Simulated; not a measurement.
# Ge4Yb8, PBE: a self-consistent calculation at fixed positions

Program: an electronic-structure code (development build), plane waves with its own PAW datasets. The cell matches entry 1531858 of the Crystallography Open Database, at 0.977 times its volume per atom.

## Input

Lengths are in Å, energies in eV and positions fractional. Keys for the starting density, mixing and convergence are left out.

```yaml
crystal:
  lattice:
    - [7.508111, 0.0, 0.0]
    - [0.0, 4.784473, 0.0]
    - [0.0, 0.0, 8.951787]
  atoms:
    - { symbol: Ge, position: [0.2527, 0.25, 0.394] }
    - { symbol: Ge, position: [0.2473, 0.75, 0.894] }
    - { symbol: Ge, position: [0.7527, 0.25, 0.106] }
    - { symbol: Ge, position: [0.7473, 0.75, 0.606] }
    - { symbol: Yb, position: [0.02094, 0.25, 0.68091] }
    - { symbol: Yb, position: [0.47906, 0.75, 0.18091] }
    - { symbol: Yb, position: [0.52094, 0.25, 0.81909] }
    - { symbol: Yb, position: [0.97906, 0.75, 0.31909] }
    - { symbol: Yb, position: [0.15515, 0.25, 0.07414] }
    - { symbol: Yb, position: [0.34485, 0.75, 0.57414] }
    - { symbol: Yb, position: [0.65515, 0.25, 0.42586] }
    - { symbol: Yb, position: [0.84485, 0.75, 0.92586] }
kpoints:
  mp_grid: { grid: [3, 4, 2], shift: [0.5, 0.0, 0.0] }
magnetization:
  spin_polarized: false
scf:
  occupations: { method: fermi_dirac }
  lower_state_search: "off"
hamiltonian:
  pseudopotentials: { kind: paw }
  xc: pbe
basis:
  ecutwfc: 420
```

## Result

- Free energy: -127547.4319 eV per cell, -10628.9527 eV per atom (its zero depends on the PAW datasets)
- Energy extrapolated to zero smearing: -127547.1305 eV per cell
- Valence electrons: 248
- k-points at the start of the run: 12
- Spin: not polarised

Electrons near each atom are the smooth valence density's integral over a sphere (radii in Å: Ge 1.40, Yb 1.40). The spheres may overlap, only waves up to 11 Å⁻¹ are summed, and the values aren't ionic charges.

| Atom | Electrons |
|---|---|
| Ge 1 | 12.98 |
| Ge 2 | 12.98 |
| Ge 3 | 12.98 |
| Ge 4 | 12.98 |
| Yb 5 | 22.01 |
| Yb 6 | 22.01 |
| Yb 7 | 22.01 |
| Yb 8 | 22.01 |
| Yb 9 | 22.08 |
| Yb 10 | 22.08 |
| Yb 11 | 22.08 |
| Yb 12 | 22.08 |

Long-wave Fourier components of the smooth valence density, as its integral over the cell times exp(-iG·r), in electrons:

| h k l | d, Å | Re | Im |
|---|---|---|---|
| 1 0 1 | 5.753 | 7.87 | 0.00 |
| 1 0 -1 | 5.753 | 7.87 | 0.00 |
| 0 0 2 | 4.476 | 7.27 | 0.00 |
| 0 1 1 | 4.220 | 6.97 | 0.00 |
| 0 1 -1 | 4.220 | -6.97 | 0.00 |
| 1 0 2 | 3.845 | -13.8 | 0.00 |
| 1 0 -2 | 3.845 | 13.8 | 0.00 |
| 2 0 0 | 3.754 | 0.07 | 0.00 |
| 1 1 1 | 3.679 | -15.8 | 0.00 |
| 1 1 -1 | 3.679 | -15.8 | 0.00 |
| 1 -1 1 | 3.679 | 15.8 | 0.00 |
| 1 -1 -1 | 3.679 | 15.8 | 0.00 |
| 2 0 1 | 3.462 | -12.0 | 0.00 |
| 2 0 -1 | 3.462 | 12.0 | 0.00 |

This state isn't known to be the ground state.
